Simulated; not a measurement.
# Pr3Na4Li4, a composed functional: a self-consistent calculation at fixed positions

Program: an electronic-structure code (development build), plane waves with its own PAW datasets. The cell is a known structure type with other elements put in, at an estimated volume. It was generated, and needn't be a real material.

## Input

Lengths are in Å, energies in eV and positions fractional. Keys for the starting density, mixing and convergence are left out.

```yaml
crystal:
  lattice:
    - [0.0, 6.948671, 0.0]
    - [4.509935, 0.0, 0.0]
    - [2.254967, 3.474335, -7.481192]
  atoms:
    - { symbol: Pr, position: [0.0, 0.0, 0.0] }
    - { symbol: Pr, position: [0.36847, 0.86847, 0.26306] }
    - { symbol: Pr, position: [0.63153, 0.13153, 0.73694] }
    - { symbol: Na, position: [0.68411, 0.5, 0.0] }
    - { symbol: Na, position: [0.31589, 0.5, 0.0] }
    - { symbol: Na, position: [0.21337, 0.21337, 0.57326] }
    - { symbol: Na, position: [0.78663, 0.78663, 0.42674] }
    - { symbol: Li, position: [0.6387, 0.3293, 0.3414] }
    - { symbol: Li, position: [0.0199, 0.3293, 0.3414] }
    - { symbol: Li, position: [0.3613, 0.6707, 0.6586] }
    - { symbol: Li, position: [0.9801, 0.6707, 0.6586] }
kpoints:
  mp_grid: { grid: [3, 4, 3], shift: [0.0, 0.0, 0.0] }
magnetization:
  spin_polarized: false
scf:
  occupations: { method: fermi_dirac, width: 0.0167 }
  lower_state_search: "off"
hamiltonian:
  pseudopotentials: { kind: paw }
  xc: { exchange: { slater: 0.33, rpw86: 0.67 }, correlation: pbe }
basis:
  ecutwfc: 420
```

## Result

- Free energy: -27409.0079 eV per cell, -2491.7280 eV per atom (its zero depends on the PAW datasets)
- Energy extrapolated to zero smearing: -27408.9626 eV per cell
- Valence electrons: 87
- k-points at the start of the run: 14
- Spin: not polarised

Electrons near each atom are the smooth valence density's integral over a sphere (radii in Å: Pr 1.40, Na 1.40, Li 1.40). The spheres may overlap, only waves up to 11 Å⁻¹ are summed, and the values aren't ionic charges.

| Atom | Electrons |
|---|---|
| Pr 1 | 10.41 |
| Pr 2 | 10.44 |
| Pr 3 | 10.44 |
| Na 4 | 8.59 |
| Na 5 | 8.59 |
| Na 6 | 8.56 |
| Na 7 | 8.56 |
| Li 8 | 2.77 |
| Li 9 | 2.77 |
| Li 10 | 2.77 |
| Li 11 | 2.77 |

Long-wave Fourier components of the smooth valence density, as its integral over the cell times exp(-iG·r), in electrons:

| h k l | d, Å | Re | Im |
|---|---|---|---|
| 0 0 1 | 7.481 | 5.16 | 0.00 |
| 1 0 0 | 6.302 | -4.78 | 0.00 |
| 1 0 1 | 6.302 | -4.78 | 0.00 |
| 0 1 1 | 4.318 | 3.53 | 0.00 |
| 0 1 0 | 4.318 | 3.53 | 0.00 |
| 1 0 -1 | 4.052 | 1.58 | 0.00 |
| 1 0 2 | 4.052 | 1.58 | 0.00 |
| 1 1 1 | 3.783 | 9.89 | 0.00 |
| 1 -1 0 | 3.783 | 9.89 | 0.00 |
| 0 0 2 | 3.741 | 12.7 | 0.00 |
| 2 0 1 | 3.474 | 18.6 | 0.00 |
| 1 1 2 | 3.376 | 2.11 | 0.00 |
| 1 -1 -1 | 3.376 | 2.11 | 0.00 |
| 1 1 0 | 3.376 | 2.11 | 0.00 |

This state isn't known to be the ground state.
